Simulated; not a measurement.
# NiCr2, a composed functional: a self-consistent calculation at fixed positions

Program: an electronic-structure code (development build), plane waves with its own PAW datasets. The cell is a known structure type with other elements put in, at an estimated volume. It was generated, and needn't be a real material.

## Input

Lengths are in Å, energies in eV and positions fractional. Keys for the starting density, mixing and convergence are left out.

```yaml
crystal:
  lattice:
    - [1.45153, 2.514122, 0.0]
    - [-1.45153, 2.514122, 0.0]
    - [0.0, -1.676078, 4.775799]
  atoms:
    - { symbol: Ni, position: [0.0, 0.0, 0.0] }
    - { symbol: Cr, position: [0.255, 0.255, 0.765] }
    - { symbol: Cr, position: [0.745, 0.745, 0.235] }
kpoints:
  mp_grid: { grid: [5, 5, 2], shift: [0, 0, 0] }
magnetization:
  spin_polarized: false
scf:
  occupations: { method: gaussian, width: 0.1604 }
hamiltonian:
  pseudopotentials: { kind: paw }
  xc:
    exchange: hjs_pbesol
    correlation: pbesol
    exx: { coeff: 0.304, omega: 0.254 }
basis:
  ecutwfc: 420
```

## Result

The hybrid ran on the mesh above. Its free energy and density were then corrected to a 7×7×4 mesh, by adding the change that a PBEsol run showed between the two meshes.

- Free energy: -12521.4619 eV per cell, -4173.8206 eV per atom (its zero depends on the PAW datasets)
- Valence electrons: 46
- k-points at the start of the run: 18
- Spin: not polarised

Electrons near each atom are the smooth valence density's integral over a sphere (radii in Å: Ni 1.38, Cr 1.40). The spheres may overlap, only waves up to 11 Å⁻¹ are summed, and the values aren't ionic charges.

| Atom | Electrons |
|---|---|
| Ni 1 | 20.32 |
| Cr 2 | 14.44 |
| Cr 3 | 14.44 |

Long-wave Fourier components of the smooth valence density, as its integral over the cell times exp(-iG·r), in electrons:

| h k l | d, Å | Re | Im |
|---|---|---|---|
| 0 0 1 | 4.776 | 18.1 | 0.00 |
| 0 1 0 | 2.476 | 11.8 | 0.00 |
| 1 1 -1 | 2.476 | 11.8 | 0.00 |
| 1 0 0 | 2.476 | 11.8 | 0.00 |
| 0 0 2 | 2.388 | -3.24 | 0.00 |
| 0 1 -1 | 2.372 | -3.60 | 0.00 |
| 1 1 0 | 2.372 | -3.58 | 0.00 |
| 1 0 -1 | 2.372 | -3.60 | 0.00 |
| 0 1 1 | 2.058 | 24.1 | 0.00 |
| 1 1 -2 | 2.058 | 24.1 | 0.00 |
| 1 0 1 | 2.058 | 24.1 | 0.00 |
| 0 1 -2 | 1.890 | 7.84 | 0.00 |
| 1 1 1 | 1.890 | 7.84 | 0.00 |
| 1 0 -2 | 1.890 | 7.84 | 0.00 |

This state isn't known to be the ground state.
